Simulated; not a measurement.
# Eu4Ga4Ge4, r2SCAN +U: a self-consistent calculation at fixed positions

Program: an electronic-structure code (development build), plane waves with its own PAW datasets. The cell matches entry 4339609 of the Crystallography Open Database, at 1.034 times its volume per atom.

## Input

Lengths are in Å, energies in eV and positions fractional. Keys for the starting density, mixing and convergence are left out.

```yaml
crystal:
  lattice:
    - [2.156345, 3.734898, 0.0]
    - [-2.156345, 3.734898, 0.0]
    - [0.0, 0.0, 18.244443]
  atoms:
    - { symbol: Eu, position: [0.0, 0.0, 0.0] }
    - { symbol: Eu, position: [0.0, 0.0, 0.5] }
    - { symbol: Eu, position: [0.0, 0.0, 0.25] }
    - { symbol: Eu, position: [0.0, 0.0, 0.75] }
    - { symbol: Ga, position: [0.6667, 0.6666, 0.14673] }
    - { symbol: Ga, position: [0.3334, 0.3333, 0.64673] }
    - { symbol: Ga, position: [0.6667, 0.6666, 0.35327] }
    - { symbol: Ga, position: [0.3333, 0.3333, 0.85327] }
    - { symbol: Ge, position: [0.3333, 0.3334, 0.11419] }
    - { symbol: Ge, position: [0.6666, 0.6667, 0.61419] }
    - { symbol: Ge, position: [0.3333, 0.3334, 0.38581] }
    - { symbol: Ge, position: [0.6667, 0.6667, 0.88581] }
kpoints:
  mp_grid: { grid: [5, 5, 1], shift: [0.0, 0.0, 0.0] }
magnetization:
  spin_polarized: false
scf:
  occupations: { method: cold, width: 0.0687 }
hamiltonian:
  pseudopotentials: { kind: paw }
  xc: r2scan
  hubbard:
    projectors: all-electron-ortho-atomic
    sites: [{ species: Eu, l: f, u: 6.72, j: 0.88 }]
basis:
  ecutwfc: 500
```

## Result

- Free energy: -67473.0140 eV per cell, -5622.7512 eV per atom (its zero depends on the PAW datasets)
- Energy extrapolated to zero smearing: -67473.0086 eV per cell
- Valence electrons: 176
- k-points at the start of the run: 9
- Spin: not polarised

Electrons near each atom are the smooth valence density's integral over a sphere (radii in Å: Eu 1.40, Ga 1.40, Ge 1.40). The spheres may overlap, only waves up to 11 Å⁻¹ are summed, and the values aren't ionic charges.

| Atom | Electrons |
|---|---|
| Eu 1 | 14.48 |
| Eu 2 | 14.48 |
| Eu 3 | 14.54 |
| Eu 4 | 14.54 |
| Ga 5 | 12.14 |
| Ga 6 | 12.14 |
| Ga 7 | 12.14 |
| Ga 8 | 12.14 |
| Ge 9 | 13.03 |
| Ge 10 | 13.03 |
| Ge 11 | 13.03 |
| Ge 12 | 13.03 |

Eigenvalues of the Hubbard occupation matrices (for one spin):

- Eu 1 4f: 0.01 0.01 0.01 0.01 1.00 1.00 1.00
- Eu 2 4f: 0.01 0.01 0.01 0.01 1.00 1.00 1.00
- Eu 3 4f: 0.01 0.01 0.01 0.02 1.00 1.00 1.00
- Eu 4 4f: 0.01 0.01 0.01 0.02 1.00 1.00 1.00

Long-wave Fourier components of the smooth valence density, as its integral over the cell times exp(-iG·r), in electrons:

| h k l | d, Å | Re | Im |
|---|---|---|---|
| 0 0 2 | 9.122 | -6.15 | 0.00 |
| 0 0 4 | 4.561 | -31.6 | 0.00 |
| 0 1 0 | 3.735 | 2.66 | 0.00 |
| 1 0 0 | 3.735 | 2.67 | 0.00 |
| 1 1 0 | 3.735 | 2.67 | 0.00 |
| 0 1 1 | 3.659 | 3.32 | 0.02 |
| 0 1 -1 | 3.659 | -3.32 | -0.02 |
| 1 0 1 | 3.659 | 3.33 | -0.01 |
| 1 0 -1 | 3.659 | -3.31 | 0.01 |
| 1 1 1 | 3.659 | -3.33 | -0.01 |
| 1 1 -1 | 3.659 | 3.31 | 0.01 |
| 0 1 2 | 3.456 | 2.41 | 0.00 |
| 0 1 -2 | 3.456 | 2.41 | 0.00 |
| 1 0 2 | 3.456 | 2.41 | 0.01 |

This state isn't known to be the ground state.
